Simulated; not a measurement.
# SmS, r2SCANh: a self-consistent calculation at fixed positions

Program: an electronic-structure code (development build), plane waves with its own PAW datasets. The cell is a known structure type with other elements put in, at an estimated volume. It was generated, and needn't be a real material.

## Input

Lengths are in Å, energies in eV and positions fractional. Keys for the starting density, mixing and convergence are left out.

```yaml
crystal:
  lattice:
    - [0.0, 2.882139, 2.882139]
    - [2.882139, 0.0, 2.882139]
    - [2.882139, 2.882139, 0.0]
  atoms:
    - { symbol: Sm, position: [0.0, 0.0, 0.0], spin: 5.0 }
    - { symbol: S, position: [0.5, 0.5, 0.5] }
kpoints:
  mp_grid: { grid: [3, 3, 3], shift: [0, 0, 0] }
magnetization:
  spin_polarized: true
scf:
  occupations: { method: fermi_dirac }
hamiltonian:
  pseudopotentials: { kind: paw }
  xc: r2scanh
basis:
  ecutwfc: 500
```

## Result

The hybrid ran on the mesh above. Its free energy and density were then corrected to a 5×5×5 mesh, by adding the change that an r2SCAN run showed between the two meshes.

- Free energy: -9167.8407 eV per cell, -4583.9203 eV per atom (its zero depends on the PAW datasets)
- Valence electrons: 22
- Spin: collinear
- Total spin moment of the cell: about 5.9 μB

Electrons near each atom are the smooth valence density's integral over a sphere (radii in Å: Sm 1.40, S 1.32). The spheres may overlap, only waves up to 11 Å⁻¹ are summed, and the values aren't ionic charges. The spin moments are the program's own, from other spheres that don't overlap.

| Atom | Electrons | Spin moment, μB |
|---|---|---|
| Sm 1 | 13.78 | 5.55 |
| S 2 | 5.48 | -0.06 |

Long-wave Fourier components of the smooth valence density, as its integral over the cell times exp(-iG·r), in electrons:

| h k l | d, Å | Re | Im |
|---|---|---|---|
| 1 1 1 | 3.328 | 6.45 | 0.00 |
| 0 0 1 | 3.328 | 6.44 | 0.00 |
| 0 1 0 | 3.328 | 6.45 | 0.00 |
| 1 0 0 | 3.328 | 6.45 | 0.00 |
| 0 1 1 | 2.882 | 11.0 | 0.00 |
| 1 0 1 | 2.882 | 11.0 | 0.00 |
| 1 1 0 | 2.882 | 11.0 | 0.00 |
| 0 1 -1 | 2.038 | 6.21 | 0.00 |
| 1 0 -1 | 2.038 | 6.25 | 0.00 |
| 1 1 2 | 2.038 | 6.25 | 0.00 |
| 1 2 1 | 2.038 | 6.23 | 0.00 |
| 1 -1 0 | 2.038 | 6.23 | 0.00 |
| 2 1 1 | 2.038 | 6.20 | 0.00 |
| 2 2 1 | 1.738 | 3.67 | 0.00 |

This state isn't known to be the ground state. A hybrid can settle in a wrong state on a partly filled d or f shell, so these values are doubtful.
